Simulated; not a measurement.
# La3Sn7, a composed functional: a self-consistent calculation at fixed positions

Program: an electronic-structure code (development build), plane waves with its own PAW datasets. The cell is a crystal's, with a point defect. It was generated, and needn't be a real material.

## Input

Lengths are in Å, energies in eV and positions fractional. Keys for the starting density, mixing and convergence are left out.

```yaml
crystal:
  lattice:
    - [4.593483, 0.008106, -0.020256]
    - [2.273626, -13.142379, -0.017158]
    - [0.020648, -0.002513, -4.698997]
  atoms:
    - { symbol: La, position: [0.024015, 0.010085, 0.019121] }
    - { symbol: La, position: [0.183484, 0.629957, 0.994367] }
    - { symbol: Sn, position: [0.78448, 0.371348, 0.995478] }
    - { symbol: Sn, position: [0.514236, 0.002146, 0.513546] }
    - { symbol: Sn, position: [0.383752, 0.189372, 0.01675] }
    - { symbol: La, position: [0.575205, 0.804609, 0.020691] }
    - { symbol: Sn, position: [0.100413, 0.810286, 0.501849] }
    - { symbol: Sn, position: [0.879622, 0.200338, 0.520167] }
    - { symbol: Sn, position: [0.294414, 0.416668, 0.532772] }
    - { symbol: Sn, position: [0.711506, 0.567934, 0.468707] }
kpoints:
  mp_grid: { grid: [3, 1, 2], shift: [0, 0, 0] }
magnetization:
  spin_polarized: false
scf:
  occupations: { method: fermi_dirac, width: 0.019 }
hamiltonian:
  pseudopotentials: { kind: paw }
  xc: { preset: r2scan0, exx: 0.352 }
basis:
  ecutwfc: 500
```

## Result

The hybrid ran on the mesh above. Its free energy and density were then corrected to a 4×2×4 mesh, by adding the change that an r2SCAN run showed between the two meshes.

- Free energy: -61066.3573 eV per cell, -6106.6357 eV per atom (its zero depends on the PAW datasets)
- Valence electrons: 131
- k-points at the start of the run: 4
- Spin: not polarised

Electrons near each atom are the smooth valence density's integral over a sphere (radii in Å: La 1.40, Sn 1.40). The spheres may overlap, only waves up to 11 Å⁻¹ are summed, and the values aren't ionic charges.

| Atom | Electrons |
|---|---|
| La 1 | 8.23 |
| La 2 | 8.19 |
| Sn 3 | 12.05 |
| Sn 4 | 12.26 |
| Sn 5 | 12.17 |
| La 6 | 8.24 |
| Sn 7 | 12.38 |
| Sn 8 | 12.14 |
| Sn 9 | 12.15 |
| Sn 10 | 12.24 |

Long-wave Fourier components of the smooth valence density, as the integral over the cell of the density times exp(-iG·r), in electrons:

| h k l | d, Å | Re | Im |
|---|---|---|---|
| 0 1 0 | 13.146 | 1.08 | -7.38 |
| 0 2 0 | 6.573 | -0.47 | 1.86 |
| 0 0 1 | 4.699 | -11.8 | 0.18 |
| 1 0 0 | 4.527 | -2.08 | 1.30 |
| 1 1 0 | 4.522 | 3.86 | -2.52 |
| 0 1 1 | 4.426 | 4.44 | -6.48 |
| 0 1 -1 | 4.423 | -1.31 | -5.53 |
| 0 3 0 | 4.382 | -6.37 | -2.03 |
| 1 -1 0 | 4.074 | -7.47 | -8.27 |
| 1 2 0 | 4.062 | -7.54 | 4.90 |
| 0 2 1 | 3.825 | -15.3 | -1.52 |
| 0 2 -1 | 3.821 | -9.47 | -1.74 |
| 1 -2 0 | 3.466 | -12.6 | 0.78 |
| 1 3 0 | 3.453 | -14.1 | 4.36 |

This state isn't known to be the ground state.
